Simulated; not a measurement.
# Hf2Ge2Te8S, PBE: a self-consistent calculation at fixed positions

Program: an electronic-structure code (development build), plane waves with its own PAW datasets. The cell is a crystal's, with a point defect. It was generated, and needn't be a real material.

## Input

Lengths are in Å, energies in eV and positions fractional. Keys for the starting density, mixing and convergence are left out.

```yaml
crystal:
  lattice:
    - [4.045744, 0.002268, 0.041507]
    - [2.018326, -8.244296, -0.059836]
    - [-0.114452, -0.110865, -11.14366]
  atoms:
    - { symbol: Hf, position: [0.696566, 0.748172, 0.767272] }
    - { symbol: Hf, position: [0.396274, 0.323361, 0.291393] }
    - { symbol: Ge, position: [0.184499, 0.555046, 0.483607] }
    - { symbol: Ge, position: [0.77876, 0.461591, 0.995109] }
    - { symbol: Te, position: [0.034727, 0.945849, 0.745619] }
    - { symbol: Te, position: [0.948642, 0.052265, 0.235142] }
    - { symbol: Te, position: [0.168272, 0.797401, 0.957483] }
    - { symbol: Te, position: [0.829753, 0.206882, 0.4444] }
    - { symbol: Te, position: [0.292934, 0.424285, 0.660725] }
    - { symbol: Te, position: [0.69759, 0.569719, 0.188907] }
    - { symbol: Te, position: [0.438665, 0.26816, 0.023693] }
    - { symbol: Te, position: [0.606365, 0.732126, 0.514602] }
    - { symbol: S, position: [0.619016, 0.845514, 0.107984] }
kpoints:
  mp_grid: { grid: [5, 3, 2], shift: [0.5, 0.0, 0.0] }
magnetization:
  spin_polarized: false
scf:
  occupations: { method: fermi_dirac }
  lower_state_search: "off"
hamiltonian:
  pseudopotentials: { kind: paw }
  xc: pbe
basis:
  ecutwfc: 420
```

## Result

- Free energy: -96770.3745 eV per cell, -7443.8750 eV per atom (its zero depends on the PAW datasets)
- Energy extrapolated to zero smearing: -96770.2755 eV per cell
- Valence electrons: 214
- k-points at the start of the run: 16
- Spin: not polarised

Electrons near each atom are the smooth valence density's integral over a sphere (radii in Å: Hf 1.40, Ge 1.40, Te 1.40, S 1.32). The spheres may overlap, only waves up to 11 Å⁻¹ are summed, and the values aren't ionic charges.

| Atom | Electrons |
|---|---|
| Hf 1 | 24.13 |
| Hf 2 | 24.09 |
| Ge 3 | 13.38 |
| Ge 4 | 13.15 |
| Te 5 | 14.43 |
| Te 6 | 14.13 |
| Te 7 | 14.22 |
| Te 8 | 14.32 |
| Te 9 | 14.29 |
| Te 10 | 14.31 |
| Te 11 | 14.21 |
| Te 12 | 14.29 |
| S 13 | 5.38 |

Long-wave Fourier components of the smooth valence density, as its integral over the cell times exp(-iG·r), in electrons:

| h k l | d, Å | Re | Im |
|---|---|---|---|
| 0 0 1 | 11.140 | -0.45 | -7.02 |
| 0 1 0 | 8.244 | -26.9 | 7.77 |
| 0 1 1 | 6.690 | -42.7 | 16.9 |
| 0 1 -1 | 6.565 | 57.8 | -2.98 |
| 0 0 2 | 5.570 | -10.8 | -0.66 |
| 0 1 2 | 4.658 | -14.5 | 7.06 |
| 0 1 -2 | 4.574 | -26.2 | -12.0 |
| 0 2 0 | 4.122 | -25.6 | 19.1 |
| 1 0 0 | 3.929 | -12.3 | 13.8 |
| 1 1 0 | 3.928 | 5.79 | 14.5 |
| 0 2 1 | 3.891 | -14.7 | 10.3 |
| 0 2 -1 | 3.841 | 17.0 | 25.7 |
| 1 0 -1 | 3.735 | -0.80 | -3.49 |
| 1 1 -1 | 3.722 | -4.14 | 1.22 |

This state isn't known to be the ground state.
